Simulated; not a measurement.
# AgZn, PBE0: a self-consistent calculation at fixed positions

Program: an electronic-structure code (development build), plane waves with its own PAW datasets. The cell matches entry 1509567 of the Crystallography Open Database, at 1.070 times its volume per atom.

## Input

Lengths are in Å, energies in eV and positions fractional. Keys for the starting density, mixing and convergence are left out.

```yaml
crystal:
  lattice:
    - [3.158099, 0.0, 0.0]
    - [0.0, 3.158099, 0.0]
    - [0.0, 0.0, 3.158099]
  atoms:
    - { symbol: Ag, position: [0.0, 0.0, 0.0] }
    - { symbol: Zn, position: [0.5, 0.5, 0.5] }
kpoints:
  mp_grid: { grid: [4, 4, 4], shift: [0, 0, 0] }
magnetization:
  spin_polarized: false
scf:
  occupations: { method: gaussian, width: 0.1803 }
hamiltonian:
  pseudopotentials: { kind: paw }
  xc: pbe0
basis:
  ecutwfc: 420
```

## Result

The hybrid ran on the mesh above. Its free energy and density were then corrected to a 6×6×6 mesh, by adding the change that a PBE run showed between the two meshes.

- Free energy: -10912.4370 eV per cell, -5456.2185 eV per atom (its zero depends on the PAW datasets)
- Valence electrons: 31
- k-points at the start of the run: 10
- Spin: not polarised

Electrons near each atom are the smooth valence density's integral over a sphere (radii in Å: Ag 1.40, Zn 1.40). The spheres may overlap, only waves up to 11 Å⁻¹ are summed, and the values aren't ionic charges.

| Atom | Electrons |
|---|---|
| Ag 1 | 18.20 |
| Zn 2 | 11.32 |

Long-wave Fourier components of the smooth valence density, as its integral over the cell times exp(-iG·r), in electrons:

| h k l | d, Å | Re | Im |
|---|---|---|---|
| 0 0 1 | 3.158 | 4.43 | 0.00 |
| 0 1 0 | 3.158 | 4.43 | 0.00 |
| 1 0 0 | 3.158 | 4.43 | 0.00 |
| 0 1 1 | 2.233 | 16.6 | 0.00 |
| 0 1 -1 | 2.233 | 16.6 | 0.00 |
| 1 0 1 | 2.233 | 16.6 | 0.00 |
| 1 0 -1 | 2.233 | 16.6 | 0.00 |
| 1 1 0 | 2.233 | 16.6 | 0.00 |
| 1 -1 0 | 2.233 | 16.6 | 0.00 |
| 1 1 1 | 1.823 | 1.36 | 0.00 |
| 1 1 -1 | 1.823 | 1.36 | 0.00 |
| 1 -1 1 | 1.823 | 1.36 | 0.00 |
| 1 -1 -1 | 1.823 | 1.36 | 0.00 |
| 0 0 2 | 1.579 | 10.8 | 0.00 |

This state isn't known to be the ground state.
